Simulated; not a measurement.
# CdCrAu, PBE: a self-consistent calculation at fixed positions

Program: an electronic-structure code (development build), plane waves with its own PAW datasets. The cell is a known structure type with other elements put in, then strained and with its atoms displaced. It was generated, and needn't be a real material.

## Input

Lengths are in Å, energies in eV and positions fractional. Keys for the starting density, mixing and convergence are left out.

```yaml
crystal:
  lattice:
    - [0.109021, 2.936089, 2.853666]
    - [2.961274, 0.064944, 2.897744]
    - [2.896164, 2.915057, 0.130053]
  atoms:
    - { symbol: Cd, position: [0.486537, 0.454364, 0.452695] }
    - { symbol: Cr, position: [0.004499, 0.969467, 0.069876] }
    - { symbol: Au, position: [0.303795, 0.232893, 0.235036] }
kpoints:
  mp_grid: { grid: [6, 5, 6], shift: [0.0, 0.5, 0.0] }
magnetization:
  spin_polarized: false
scf:
  occupations: { method: fermi_dirac }
  lower_state_search: "off"
hamiltonian:
  pseudopotentials: { kind: paw }
  xc: pbe
basis:
  ecutwfc: 420
```

## Result

- Free energy: -24775.6868 eV per cell, -8258.5623 eV per atom (its zero depends on the PAW datasets)
- Energy extrapolated to zero smearing: -24775.5922 eV per cell
- Valence electrons: 53
- k-points at the start of the run: 92
- Spin: not polarised

Electrons near each atom are the smooth valence density's integral over a sphere (radii in Å: Cd 1.40, Cr 1.40, Au 1.40). The spheres may overlap, only waves up to 11 Å⁻¹ are summed, and the values aren't ionic charges.

| Atom | Electrons |
|---|---|
| Cd 1 | 19.75 |
| Cr 2 | 13.80 |
| Au 3 | 18.76 |

Long-wave Fourier components of the smooth valence density, as its integral over the cell times exp(-iG·r), in electrons:

| h k l | d, Å | Re | Im |
|---|---|---|---|
| 1 1 1 | 3.418 | 0.12 | 0.98 |
| 0 1 0 | 3.317 | -2.58 | -14.7 |
| 1 0 0 | 3.248 | -8.37 | -13.2 |
| 0 0 1 | 3.215 | -3.38 | -20.6 |
| 1 0 1 | 2.892 | 9.35 | 3.49 |
| 0 1 1 | 2.870 | 8.69 | 2.69 |
| 1 1 0 | 2.806 | 10.1 | 8.63 |
| 1 2 1 | 2.070 | 19.7 | 7.01 |
| 1 1 2 | 2.051 | 17.8 | 2.99 |
| 2 1 1 | 2.044 | 19.8 | 1.10 |
| 1 -1 0 | 2.023 | 22.1 | -6.40 |
| 0 1 -1 | 1.985 | 21.3 | 3.90 |
| 1 0 -1 | 1.948 | 20.7 | -2.09 |
| 1 2 2 | 1.770 | 2.93 | -15.8 |

This state isn't known to be the ground state.
